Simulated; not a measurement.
# Li4Br4, r2SCAN: a self-consistent calculation at fixed positions

Program: an electronic-structure code (development build), plane waves with its own PAW datasets. The cell is strained, with displaced atoms. It was generated, and needn't be a real material. It carries a charge of +1 e.

## Input

Lengths are in Å, energies in eV and positions fractional. Keys for the starting density, mixing and convergence are left out.

```yaml
crystal:
  lattice:
    - [-5.546621, -0.11861, -0.022941]
    - [0.022941, 0.035874, 5.49826]
    - [-2.64323, 5.430405, 2.773533]
  atoms:
    - { symbol: Li, position: [0.96524, 0.988559, 0.002818] }
    - { symbol: Li, position: [0.491679, 0.507511, 0.984009] }
    - { symbol: Li, position: [0.238035, 0.78885, 0.512415] }
    - { symbol: Li, position: [0.770997, 0.282724, 0.484954] }
    - { symbol: Br, position: [0.268084, 0.243466, 0.497962] }
    - { symbol: Br, position: [0.738612, 0.751975, 0.489918] }
    - { symbol: Br, position: [0.989452, 0.515954, 0.967246] }
    - { symbol: Br, position: [0.482229, 0.959076, 0.020695] }
kpoints:
  mp_grid: { grid: [4, 4, 4], shift: [0.5, 0.0, 0.0] }
magnetization:
  spin_polarized: false
scf:
  occupations: { method: fermi_dirac }
  lower_state_search: "off"
hamiltonian:
  pseudopotentials: { kind: paw }
  xc: r2scan
total_charge: 1
basis:
  ecutwfc: 500
```

## Result

- Free energy: -12007.2995 eV per cell, -1500.9124 eV per atom (its zero depends on the PAW datasets)
- Energy extrapolated to zero smearing: -12007.2006 eV per cell
- Valence electrons: 39
- k-points at the start of the run: 32
- Spin: not polarised

Electrons near each atom are the smooth valence density's integral over a sphere (radii in Å: Li 1.40, Br 1.40). The spheres may overlap, only waves up to 11 Å⁻¹ are summed, and the values aren't ionic charges.

| Atom | Electrons |
|---|---|
| Li 1 | 2.49 |
| Li 2 | 2.48 |
| Li 3 | 2.63 |
| Li 4 | 2.43 |
| Br 5 | 6.02 |
| Br 6 | 6.03 |
| Br 7 | 6.04 |
| Br 8 | 6.01 |

Long-wave Fourier components of the smooth valence density, as the integral over the cell of the density times exp(-iG·r), in electrons:

| h k l | d, Å | Re | Im |
|---|---|---|---|
| 0 0 1 | 5.468 | -0.15 | 0.15 |
| 1 0 0 | 5.032 | -0.51 | 0.14 |
| 0 1 1 | 4.937 | -0.52 | 0.20 |
| 0 1 0 | 4.887 | 0.21 | 2.08 |
| 1 0 1 | 4.860 | 0.93 | 1.61 |
| 1 -1 0 | 3.919 | 0.12 | -0.70 |
| 1 1 1 | 3.888 | 0.18 | 0.36 |
| 1 -1 -1 | 3.247 | -5.72 | 1.71 |
| 1 1 0 | 3.201 | -5.35 | -1.42 |
| 1 1 2 | 3.138 | -4.97 | -1.99 |
| 1 -1 1 | 3.127 | -4.75 | 1.10 |
| 1 0 -1 | 3.107 | -0.28 | -0.59 |
| 0 1 2 | 3.056 | 0.72 | -1.27 |
| 0 1 -1 | 3.020 | -0.13 | 2.39 |

This state isn't known to be the ground state.
